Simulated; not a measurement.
# Ti4Al2B4, r2SCAN: a self-consistent calculation at fixed positions

Program: an electronic-structure code (development build), plane waves with its own PAW datasets. The cell is a known structure type with other elements put in, at an estimated volume. It was generated, and needn't be a real material.

## Input

Lengths are in Å, energies in eV and positions fractional. Keys for the starting density, mixing and convergence are left out.

```yaml
crystal:
  lattice:
    - [5.835336, 0.0, 0.0]
    - [0.0, 5.835336, 0.0]
    - [0.0, 0.0, 3.155118]
  atoms:
    - { symbol: Ti, position: [0.18, 0.68, 0.5] }
    - { symbol: Ti, position: [0.32, 0.18, 0.5] }
    - { symbol: Ti, position: [0.82, 0.32, 0.5] }
    - { symbol: Ti, position: [0.68, 0.82, 0.5] }
    - { symbol: Al, position: [0.0, 0.0, 0.0] }
    - { symbol: Al, position: [0.5, 0.5, 0.0] }
    - { symbol: B, position: [0.389, 0.889, 0.0] }
    - { symbol: B, position: [0.111, 0.389, 0.0] }
    - { symbol: B, position: [0.611, 0.111, 0.0] }
    - { symbol: B, position: [0.889, 0.611, 0.0] }
kpoints:
  mp_grid: { grid: [3, 3, 6], shift: [0.0, 0.0, 0.0] }
magnetization:
  spin_polarized: false
scf:
  occupations: { method: gaussian, width: 0.2017 }
  lower_state_search: "off"
hamiltonian:
  pseudopotentials: { kind: paw }
  xc: r2scan
basis:
  ecutwfc: 500
```

## Result

- Free energy: -11731.6468 eV per cell, -1173.1647 eV per atom (its zero depends on the PAW datasets)
- Energy extrapolated to zero smearing: -11731.5959 eV per cell
- Valence electrons: 66
- k-points at the start of the run: 12
- Spin: not polarised

Electrons near each atom are the smooth valence density's integral over a sphere (radii in Å: Ti 1.40, Al 1.40, B 1.15). The spheres may overlap, only waves up to 11 Å⁻¹ are summed, and the values aren't ionic charges.

| Atom | Electrons |
|---|---|
| Ti 1 | 11.36 |
| Ti 2 | 11.36 |
| Ti 3 | 11.36 |
| Ti 4 | 11.36 |
| Al 5 | 2.70 |
| Al 6 | 2.70 |
| B 7 | 3.10 |
| B 8 | 3.10 |
| B 9 | 3.10 |
| B 10 | 3.10 |

Long-wave Fourier components of the smooth valence density, as its integral over the cell times exp(-iG·r), in electrons:

| h k l | d, Å | Re | Im |
|---|---|---|---|
| 1 1 0 | 4.126 | -8.80 | 0.00 |
| 1 -1 0 | 4.126 | -8.80 | 0.00 |
| 0 0 1 | 3.155 | -23.1 | 0.00 |
| 0 2 0 | 2.918 | -16.4 | 0.00 |
| 2 0 0 | 2.918 | -16.4 | 0.00 |
| 1 2 0 | 2.610 | -15.1 | 0.00 |
| 1 -2 0 | 2.610 | 15.1 | 0.00 |
| 2 1 0 | 2.610 | 15.1 | 0.00 |
| 2 -1 0 | 2.610 | -15.1 | 0.00 |
| 1 1 1 | 2.506 | 2.47 | 0.00 |
| 1 1 -1 | 2.506 | 2.47 | 0.00 |
| 1 -1 1 | 2.506 | 2.47 | 0.00 |
| 1 -1 -1 | 2.506 | 2.47 | 0.00 |
| 0 2 1 | 2.142 | 13.5 | 0.00 |

This state isn't known to be the ground state.
